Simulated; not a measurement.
# Ni2Si2Sm2, PBE: a self-consistent calculation at fixed positions

Program: an electronic-structure code (development build), plane waves with its own PAW datasets. The cell is a known structure type with other elements put in, then strained and with its atoms displaced. It was generated, and needn't be a real material.

## Input

Lengths are in Å, energies in eV and positions fractional. Keys for the starting density, mixing and convergence are left out.

```yaml
crystal:
  lattice:
    - [4.180729, 0.043145, 0.058373]
    - [-2.052999, 3.521482, -0.116972]
    - [0.106969, -0.185751, 7.699135]
  atoms:
    - { symbol: Ni, position: [0.300906, 0.661587, 0.255186] }
    - { symbol: Ni, position: [0.610628, 0.301828, 0.733035] }
    - { symbol: Si, position: [0.266961, 0.584482, 0.779655] }
    - { symbol: Si, position: [0.615536, 0.257241, 0.222712] }
    - { symbol: Sm, position: [0.00061, 0.028548, 0.003897] }
    - { symbol: Sm, position: [0.01664, 0.999233, 0.491822] }
kpoints:
  mp_grid: { grid: [5, 5, 3], shift: [0.0, 0.5, 0.5] }
magnetization:
  spin_polarized: false
scf:
  occupations: { method: fermi_dirac }
  lower_state_search: "off"
hamiltonian:
  pseudopotentials: { kind: paw }
  xc: pbe
basis:
  ecutwfc: 420
```

## Result

- Free energy: -29434.5363 eV per cell, -4905.7560 eV per atom (its zero depends on the PAW datasets)
- Energy extrapolated to zero smearing: -29433.7926 eV per cell
- Valence electrons: 76
- k-points at the start of the run: 38
- Spin: not polarised

Electrons near each atom are the smooth valence density's integral over a sphere (radii in Å: Ni 1.38, Si 1.40, Sm 1.40). The spheres may overlap, only waves up to 11 Å⁻¹ are summed, and the values aren't ionic charges.

| Atom | Electrons |
|---|---|
| Ni 1 | 17.83 |
| Ni 2 | 17.71 |
| Si 3 | 3.51 |
| Si 4 | 3.64 |
| Sm 5 | 13.83 |
| Sm 6 | 13.71 |

Long-wave Fourier components of the smooth valence density, as its integral over the cell times exp(-iG·r), in electrons:

| h k l | d, Å | Re | Im |
|---|---|---|---|
| 0 0 1 | 7.690 | -1.14 | -1.18 |
| 0 0 2 | 3.845 | -12.1 | -1.58 |
| 1 0 0 | 3.634 | 2.91 | -6.31 |
| 1 -1 0 | 3.564 | 3.48 | -1.53 |
| 0 1 0 | 3.539 | 6.00 | -4.05 |
| 1 -1 1 | 3.296 | 22.2 | 7.46 |
| 1 0 -1 | 3.286 | 21.5 | 6.50 |
| 1 0 1 | 3.285 | -19.1 | -5.88 |
| 0 1 -1 | 3.277 | -23.0 | -1.89 |
| 1 -1 -1 | 3.175 | -21.1 | 0.09 |
| 0 1 1 | 3.156 | 23.5 | 0.39 |
| 1 -1 2 | 2.681 | 25.0 | 3.20 |
| 0 1 -2 | 2.671 | 30.1 | -0.57 |
| 1 0 -2 | 2.641 | 26.0 | 1.13 |

This state isn't known to be the ground state.
